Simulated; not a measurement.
# Mo2Ni6, r2SCAN: a self-consistent calculation at fixed positions

Program: an electronic-structure code (development build), plane waves with its own PAW datasets. The cell is a known structure type with other elements put in, then strained and with its atoms displaced. It was generated, and needn't be a real material.

## Input

Lengths are in Å, energies in eV and positions fractional. Keys for the starting density, mixing and convergence are left out.

```yaml
crystal:
  lattice:
    - [2.666853, 4.495123, 0.041477]
    - [-2.617956, 4.466892, 0.007274]
    - [0.02727, 0.022441, 4.15002]
  atoms:
    - { symbol: Mo, position: [0.361336, 0.291167, 0.216189] }
    - { symbol: Mo, position: [0.687228, 0.648938, 0.777487] }
    - { symbol: Ni, position: [0.854784, 0.83694, 0.239756] }
    - { symbol: Ni, position: [0.175819, 0.630978, 0.738093] }
    - { symbol: Ni, position: [0.34322, 0.845183, 0.268786] }
    - { symbol: Ni, position: [0.153536, 0.185548, 0.77829] }
    - { symbol: Ni, position: [0.82331, 0.361111, 0.240569] }
    - { symbol: Ni, position: [0.654218, 0.178815, 0.774253] }
kpoints:
  mp_grid: { grid: [4, 4, 4], shift: [0.0, 0.0, 0.0] }
magnetization:
  spin_polarized: false
scf:
  occupations: { method: tetrahedron }
  lower_state_search: "off"
hamiltonian:
  pseudopotentials: { kind: paw }
  xc: r2scan
basis:
  ecutwfc: 500
```

## Result

- Free energy: -45005.5491 eV per cell, -5625.6936 eV per atom (its zero depends on the PAW datasets)
- Valence electrons: 136
- k-points at the start of the run: 36
- Spin: not polarised

Electrons near each atom are the smooth valence density's integral over a sphere (radii in Å: Mo 1.40, Ni 1.38). The spheres may overlap, only waves up to 11 Å⁻¹ are summed, and the values aren't ionic charges.

| Atom | Electrons |
|---|---|
| Mo 1 | 12.90 |
| Mo 2 | 12.81 |
| Ni 3 | 17.95 |
| Ni 4 | 17.96 |
| Ni 5 | 17.96 |
| Ni 6 | 18.09 |
| Ni 7 | 18.09 |
| Ni 8 | 18.14 |

Long-wave Fourier components of the smooth valence density, as the integral over the cell of the density times exp(-iG·r), in electrons:

| h k l | d, Å | Re | Im |
|---|---|---|---|
| 1 0 0 | 4.573 | 4.23 | 1.09 |
| 0 1 0 | 4.531 | 0.27 | -4.43 |
| 1 1 0 | 4.481 | 0.13 | 0.35 |
| 0 0 1 | 4.150 | 7.88 | -0.23 |
| 1 0 1 | 3.099 | 11.0 | 4.67 |
| 0 1 -1 | 3.069 | -13.2 | 0.16 |
| 1 1 1 | 3.061 | -15.6 | -0.35 |
| 0 1 1 | 3.051 | 14.0 | -13.4 |
| 1 0 -1 | 3.048 | -11.1 | 2.19 |
| 1 1 -1 | 3.028 | 9.94 | 1.49 |
| 1 -1 0 | 2.642 | -12.4 | -4.90 |
| 2 1 0 | 2.612 | -11.6 | 3.80 |
| 1 2 0 | 2.588 | -11.2 | 2.22 |
| 2 0 0 | 2.287 | -34.3 | 1.64 |

This state isn't known to be the ground state. Spin polarisation was switched off, and a magnetic state may lie much lower.
